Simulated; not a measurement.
# SnOYb3, r2SCAN: a self-consistent calculation at fixed positions

Program: an electronic-structure code (development build), plane waves with its own PAW datasets. The cell is strained, with displaced atoms. It was generated, and needn't be a real material.

## Input

Lengths are in Å, energies in eV and positions fractional. Keys for the starting density, mixing and convergence are left out.

```yaml
crystal:
  lattice:
    - [4.762808, -0.000335, -0.01664]
    - [-0.000335, 4.868569, -0.009425]
    - [-0.01664, -0.009425, 4.828095]
  atoms:
    - { symbol: Sn, position: [0.031498, 0.014723, 0.972925] }
    - { symbol: O, position: [0.505719, 0.518573, 0.490674] }
    - { symbol: Yb, position: [0.948457, 0.490753, 0.520024] }
    - { symbol: Yb, position: [0.486494, 0.002514, 0.500703] }
    - { symbol: Yb, position: [0.527038, 0.516191, 0.01344] }
kpoints:
  mp_grid: { grid: [4, 4, 4], shift: [0.0, 0.5, 0.0] }
magnetization:
  spin_polarized: false
scf:
  occupations: { method: gaussian, width: 0.0356 }
  lower_state_search: standard
hamiltonian:
  pseudopotentials: { kind: paw }
  xc: r2scan
basis:
  ecutwfc: 500
```

## Result

- Free energy: -48030.4694 eV per cell, -9606.0939 eV per atom (its zero depends on the PAW datasets)
- Energy extrapolated to zero smearing: -48030.4693 eV per cell
- Valence electrons: 92
- k-points at the start of the run: 32
- Spin: not polarised

Electrons near each atom are the smooth valence density's integral over a sphere (radii in Å: Sn 1.40, O 0.95, Yb 1.40). The spheres may overlap, only waves up to 11 Å⁻¹ are summed, and the values aren't ionic charges.

| Atom | Electrons |
|---|---|
| Sn 1 | 12.35 |
| O 2 | 5.74 |
| Yb 3 | 22.25 |
| Yb 4 | 22.13 |
| Yb 5 | 22.15 |

Long-wave Fourier components of the smooth valence density, as its integral over the cell times exp(-iG·r), in electrons:

| h k l | d, Å | Re | Im |
|---|---|---|---|
| 0 1 0 | 4.869 | -14.3 | 0.15 |
| 0 0 1 | 4.828 | -14.5 | 2.51 |
| 1 0 0 | 4.763 | -15.3 | 6.16 |
| 0 1 -1 | 3.435 | -4.40 | 0.51 |
| 0 1 1 | 3.421 | -3.46 | 2.86 |
| 1 -1 0 | 3.405 | -3.12 | -8.20 |
| 1 1 0 | 3.404 | -3.49 | -15.9 |
| 1 0 -1 | 3.402 | -2.61 | -8.35 |
| 1 0 1 | 3.379 | -2.87 | 2.22 |
| 1 1 -1 | 2.792 | 47.6 | 3.44 |
| 1 -1 -1 | 2.785 | 48.9 | 5.76 |
| 1 -1 1 | 2.780 | 50.1 | 1.19 |
| 1 1 1 | 2.772 | 48.8 | -0.99 |
| 0 2 0 | 2.434 | 52.9 | -3.80 |

This state isn't known to be the ground state.
